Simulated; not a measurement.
# Cs7, r2SCAN: a self-consistent calculation at fixed positions

Program: an electronic-structure code (development build), plane waves with its own PAW datasets. The system is an isolated atom, molecule or cluster in a periodic box.

## Input

Lengths are in Å, energies in eV and positions fractional. Keys for the starting density, mixing and convergence are left out.

```yaml
crystal:
  lattice:
    - [18.292101, 0.0, 0.0]
    - [0.0, 15.423882, 0.0]
    - [0.0, 0.0, 16.839571]
  atoms:
    - { symbol: Cs, position: [0.493716762, 0.439884533, 0.522553621] }
    - { symbol: Cs, position: [0.713069182, 0.507410229, 0.523457833] }
    - { symbol: Cs, position: [0.398892549, 0.659711622, 0.415329296] }
    - { symbol: Cs, position: [0.604683768, 0.53876383, 0.311680611] }
    - { symbol: Cs, position: [0.286930818, 0.393739896, 0.424164955] }
    - { symbol: Cs, position: [0.3196903, 0.340288378, 0.676517203] }
    - { symbol: Cs, position: [0.581049662, 0.640401191, 0.688319389] }
kpoints:
  mp_grid: { grid: [1, 1, 1], shift: [0.0, 0.0, 0.0] }
magnetization:
  spin_polarized: false
scf:
  occupations: { method: fermi_dirac, width: 0.0317 }
  lower_state_search: "off"
hamiltonian:
  pseudopotentials: { kind: paw }
  xc: r2scan
basis:
  ecutwfc: 500
```

## Result

- Free energy: -39797.3819 eV per cell, -5685.3403 eV per atom (its zero depends on the PAW datasets)
- Energy extrapolated to zero smearing: -39797.3582 eV per cell
- Valence electrons: 63
- k-points at the start of the run: 1
- Spin: not polarised

Electrons near each atom are the smooth valence density's integral over a sphere (radii in Å: Cs 1.40). The spheres may overlap, only waves up to 11 Å⁻¹ are summed, and the values aren't ionic charges.

| Atom | Electrons |
|---|---|
| Cs 1 | 6.67 |
| Cs 2 | 6.66 |
| Cs 3 | 6.66 |
| Cs 4 | 6.66 |
| Cs 5 | 6.66 |
| Cs 6 | 6.65 |
| Cs 7 | 6.66 |

Long-wave Fourier components of the smooth valence density, as its integral over the cell times exp(-iG·r), in electrons:

| h k l | d, Å | Re | Im |
|---|---|---|---|
| 1 0 0 | 18.292 | -37.8 | -3.76 |
| 0 0 1 | 16.840 | -42.4 | 1.83 |
| 0 1 0 | 15.424 | -46.0 | 0.64 |
| 1 0 1 | 12.389 | 24.7 | 2.70 |
| 1 0 -1 | 12.389 | 24.0 | 4.49 |
| 1 1 0 | 11.791 | 15.7 | -7.62 |
| 1 -1 0 | 11.791 | 39.1 | 3.48 |
| 0 1 1 | 11.374 | 35.6 | 2.47 |
| 0 1 -1 | 11.374 | 28.2 | -0.44 |
| 1 1 1 | 9.659 | -14.4 | -4.93 |
| 1 1 -1 | 9.659 | -10.5 | 10.7 |
| 1 -1 1 | 9.659 | -22.3 | 4.28 |
| 1 -1 -1 | 9.659 | -24.9 | -7.30 |
| 2 0 0 | 9.146 | -2.58 | -0.06 |

This state isn't known to be the ground state.
